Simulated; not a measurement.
# FeNi2S4, PBE with spin-orbit coupling: a self-consistent calculation at fixed positions

Program: an electronic-structure code (development build), plane waves with its own PAW datasets. The cell is a known structure type with other elements put in, at an estimated volume. It was generated, and needn't be a real material.

## Input

Lengths are in Å, energies in eV and positions fractional. Keys for the starting density, mixing and convergence are left out.

```yaml
crystal:
  lattice:
    - [3.51690216, 0.0, 0.0]
    - [-1.75845158, 3.04573016, 0.0]
    - [0.0, 0.0, 11.60366064]
  atoms:
    - { symbol: Fe, position: [0.0, 0.0, 0.5], spin: 4, spin_axis: [0.0, 0.0, 1.0] }
    - { symbol: Ni, position: [0.3333, 0.6667, 0.2092], spin: 2, spin_axis: [0.0, 0.0, 1.0] }
    - { symbol: Ni, position: [0.6667, 0.3333, 0.7908], spin: 2, spin_axis: [0.0, 0.0, 1.0] }
    - { symbol: S, position: [0.3333, 0.6667, 0.8694] }
    - { symbol: S, position: [0.6667, 0.3333, 0.1306] }
    - { symbol: S, position: [0.3333, 0.6667, 0.3927] }
    - { symbol: S, position: [0.6667, 0.3333, 0.6073] }
kpoints:
  mp_grid: { grid: [6, 6, 2], shift: [0.0, 0.0, 0.5] }
magnetization:
  noncollinear: true
  spin_orbit: true
scf:
  occupations: { method: cold, width: 0.079 }
hamiltonian:
  pseudopotentials: { kind: paw_fr }
  xc: pbe
basis:
  ecutwfc: 420
```

## Result

- Free energy: -19770.7506 eV per cell, -2824.3929 eV per atom (its zero depends on the PAW datasets)
- Energy extrapolated to zero smearing: -19770.7497 eV per cell
- Valence electrons: 76
- k-points at the start of the run: 21
- Spin: spinor wavefunctions
- Total spin moment of the cell: about (0.0, 0.0, 1.0) μB

Electrons near each atom are the smooth valence density's integral over a sphere (radii in Å: Fe 1.40, Ni 1.38, S 1.32). The spheres may overlap, only waves up to 11 Å⁻¹ are summed, and the values aren't ionic charges. The spin moments are the program's own, under a smooth weight round each atom that overlaps its neighbours', so an atom can show some of a neighbour's spin and they needn't add up to the total.

| Atom | Electrons | Spin moment (x, y, z), μB |
|---|---|---|
| Fe 1 | 15.74 | 0.00, 0.00, 1.57 |
| Ni 2 | 17.94 | 0.00, 0.00, -0.20 |
| Ni 3 | 17.94 | 0.00, 0.00, -0.20 |
| S 4 | 5.32 | 0.00, 0.00, -0.06 |
| S 5 | 5.32 | 0.00, 0.00, -0.06 |
| S 6 | 5.46 | 0.00, 0.00, -0.01 |
| S 7 | 5.46 | 0.00, 0.00, -0.01 |

Long-wave Fourier components of the smooth valence density, as its integral over the cell times exp(-iG·r), in electrons:

| h k l | d, Å | Re | Im |
|---|---|---|---|
| 0 0 1 | 11.604 | -7.74 | 0.00 |
| 0 0 2 | 5.802 | -12.9 | 0.00 |
| 0 0 3 | 3.868 | -36.0 | 0.00 |
| 0 1 0 | 3.046 | -7.41 | 0.00 |
| 1 0 0 | 3.046 | -7.41 | 0.00 |
| 1 -1 0 | 3.046 | -7.43 | 0.00 |
| 0 1 1 | 2.946 | 7.57 | 0.00 |
| 0 1 -1 | 2.946 | -36.4 | 0.00 |
| 1 0 1 | 2.946 | -36.4 | 0.00 |
| 1 0 -1 | 2.946 | 7.57 | 0.00 |
| 1 -1 1 | 2.946 | 7.56 | 0.00 |
| 1 -1 -1 | 2.946 | -36.4 | 0.00 |
| 0 0 4 | 2.901 | 15.9 | 0.00 |
| 1 0 2 | 2.697 | 17.8 | 0.00 |

This state isn't known to be the ground state.
